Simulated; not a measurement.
# Al2HgRuS3, PBE: a self-consistent calculation at fixed positions

Program: an electronic-structure code (development build), plane waves with its own PAW datasets. The cell is a crystal's, with a point defect. It was generated, and needn't be a real material.

## Input

Lengths are in Å, energies in eV and positions fractional. Keys for the starting density, mixing and convergence are left out.

```yaml
crystal:
  lattice:
    - [-0.040707, 5.313957, 0.136898]
    - [5.564795, -0.040707, -0.031454]
    - [2.791447, 2.508658, -5.004679]
  atoms:
    - { symbol: Al, position: [0.500773, 0.509871, 0.994954] }
    - { symbol: Hg, position: [0.992646, 0.995674, 0.997448] }
    - { symbol: Al, position: [0.749487, 0.240299, 0.485507] }
    - { symbol: Ru, position: [0.396893, 0.415874, 0.733585] }
    - { symbol: S, position: [0.579461, 0.115347, 0.285092] }
    - { symbol: S, position: [0.875227, 0.857815, 0.721482] }
    - { symbol: S, position: [0.151982, 0.597149, 0.276712] }
kpoints:
  mp_grid: { grid: [4, 4, 4], shift: [0.0, 0.0, 0.0] }
magnetization:
  spin_polarized: false
scf:
  occupations: { method: fermi_dirac }
  lower_state_search: "off"
hamiltonian:
  pseudopotentials: { kind: paw }
  xc: pbe
basis:
  ecutwfc: 420
```

## Result

- Free energy: -23472.3898 eV per cell, -3353.1985 eV per atom (its zero depends on the PAW datasets)
- Energy extrapolated to zero smearing: -23472.2575 eV per cell
- Valence electrons: 60
- k-points at the start of the run: 36
- Spin: not polarised

Electrons near each atom are the smooth valence density's integral over a sphere (radii in Å: Al 1.40, Hg 1.40, Ru 1.40, S 1.32). The spheres may overlap, only waves up to 11 Å⁻¹ are summed, and the values aren't ionic charges.

| Atom | Electrons |
|---|---|
| Al 1 | 2.84 |
| Hg 2 | 18.73 |
| Al 3 | 2.55 |
| Ru 4 | 15.14 |
| S 5 | 5.47 |
| S 6 | 5.47 |
| S 7 | 5.38 |

Long-wave Fourier components of the smooth valence density, as its integral over the cell times exp(-iG·r), in electrons:

| h k l | d, Å | Re | Im |
|---|---|---|---|
| 0 0 1 | 5.052 | 12.8 | 9.03 |
| 0 1 1 | 4.897 | 18.0 | -5.62 |
| 0 1 0 | 4.852 | 6.13 | -4.67 |
| 1 0 0 | 4.801 | 6.16 | -3.98 |
| 1 0 1 | 4.604 | 18.8 | -6.13 |
| 1 -1 0 | 3.869 | 23.0 | 1.67 |
| 1 1 1 | 3.813 | 7.31 | 3.30 |
| 1 -1 -1 | 3.140 | 14.2 | -18.1 |
| 1 1 0 | 3.087 | 16.5 | 18.3 |
| 1 -1 1 | 3.008 | 12.6 | 18.0 |
| 1 1 2 | 3.002 | 11.6 | -15.4 |
| 1 0 -1 | 2.912 | 9.41 | 5.34 |
| 0 1 2 | 2.895 | 18.3 | 4.46 |
| 0 1 -1 | 2.868 | 9.36 | 7.20 |

This state isn't known to be the ground state.
